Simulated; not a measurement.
# O6Cr2, a composed functional: a self-consistent calculation at fixed positions

Program: an electronic-structure code (development build), plane waves with its own PAW datasets. The cell is strained, with displaced atoms. It was generated, and needn't be a real material.

## Input

Lengths are in Å, energies in eV and positions fractional. Keys for the starting density, mixing and convergence are left out.

```yaml
crystal:
  lattice:
    - [2.42514049, 4.25707333, -0.02736857]
    - [2.40389625, -4.24518381, 0.03323473]
    - [-0.00703473, 0.04067369, -5.81548528]
  atoms:
    - { symbol: O, position: [0.14825229, 0.46882137, 0.76583816] }
    - { symbol: O, position: [0.46415842, 0.14095019, 0.23479584] }
    - { symbol: Cr, position: [0.90343345, 0.0981987, 0.75120549] }
    - { symbol: Cr, position: [0.11143047, 0.91832944, 0.25137463] }
    - { symbol: O, position: [0.89184864, 0.89530404, 0.00693021] }
    - { symbol: O, position: [0.88092622, 0.87644698, 0.49687826] }
    - { symbol: O, position: [0.65433959, 0.21357855, 0.76234598] }
    - { symbol: O, position: [0.22876026, 0.66089265, 0.25178424] }
kpoints:
  mp_grid: { grid: [4, 4, 3], shift: [0.0, 0.0, 0.0] }
magnetization:
  spin_polarized: false
scf:
  occupations: { method: fermi_dirac }
  lower_state_search: "off"
hamiltonian:
  pseudopotentials: { kind: paw }
  xc: { exchange: { rpbe: 0.74, rpw86: 0.26 }, correlation: pbesol }
basis:
  ecutwfc: 420
```

## Result

- Free energy: -10207.3548 eV per cell, -1275.9193 eV per atom (its zero depends on the PAW datasets)
- Energy extrapolated to zero smearing: -10207.3519 eV per cell
- Valence electrons: 64
- k-points at the start of the run: 26
- Spin: not polarised

Electrons near each atom are the smooth valence density's integral over a sphere (radii in Å: O 0.95, Cr 1.40). The spheres may overlap, only waves up to 11 Å⁻¹ are summed, and the values aren't ionic charges.

| Atom | Electrons |
|---|---|
| O 1 | 5.66 |
| O 2 | 5.80 |
| Cr 3 | 16.35 |
| Cr 4 | 16.72 |
| O 5 | 5.72 |
| O 6 | 5.72 |
| O 7 | 5.65 |
| O 8 | 5.61 |

Long-wave Fourier components of the smooth valence density, as its integral over the cell times exp(-iG·r), in electrons:

| h k l | d, Å | Re | Im |
|---|---|---|---|
| 0 0 1 | 5.815 | 1.45 | -0.39 |
| 1 -1 0 | 4.251 | 3.83 | 0.33 |
| 1 0 0 | 4.208 | 20.8 | -0.17 |
| 0 1 0 | 4.190 | 22.6 | 0.24 |
| 1 -1 1 | 3.455 | -24.1 | -0.15 |
| 1 0 1 | 3.417 | -17.8 | 4.14 |
| 0 1 -1 | 3.414 | -16.4 | 3.43 |
| 1 -1 -1 | 3.409 | 22.6 | 0.67 |
| 1 0 -1 | 3.401 | 17.5 | -4.70 |
| 0 1 1 | 3.385 | 16.9 | -6.14 |
| 0 0 2 | 2.908 | -26.3 | 0.89 |
| 2 -1 0 | 2.449 | 7.66 | 13.5 |
| 1 -2 0 | 2.439 | 8.26 | -13.8 |
| 1 -1 2 | 2.416 | 11.1 | -0.99 |

This state isn't known to be the ground state.
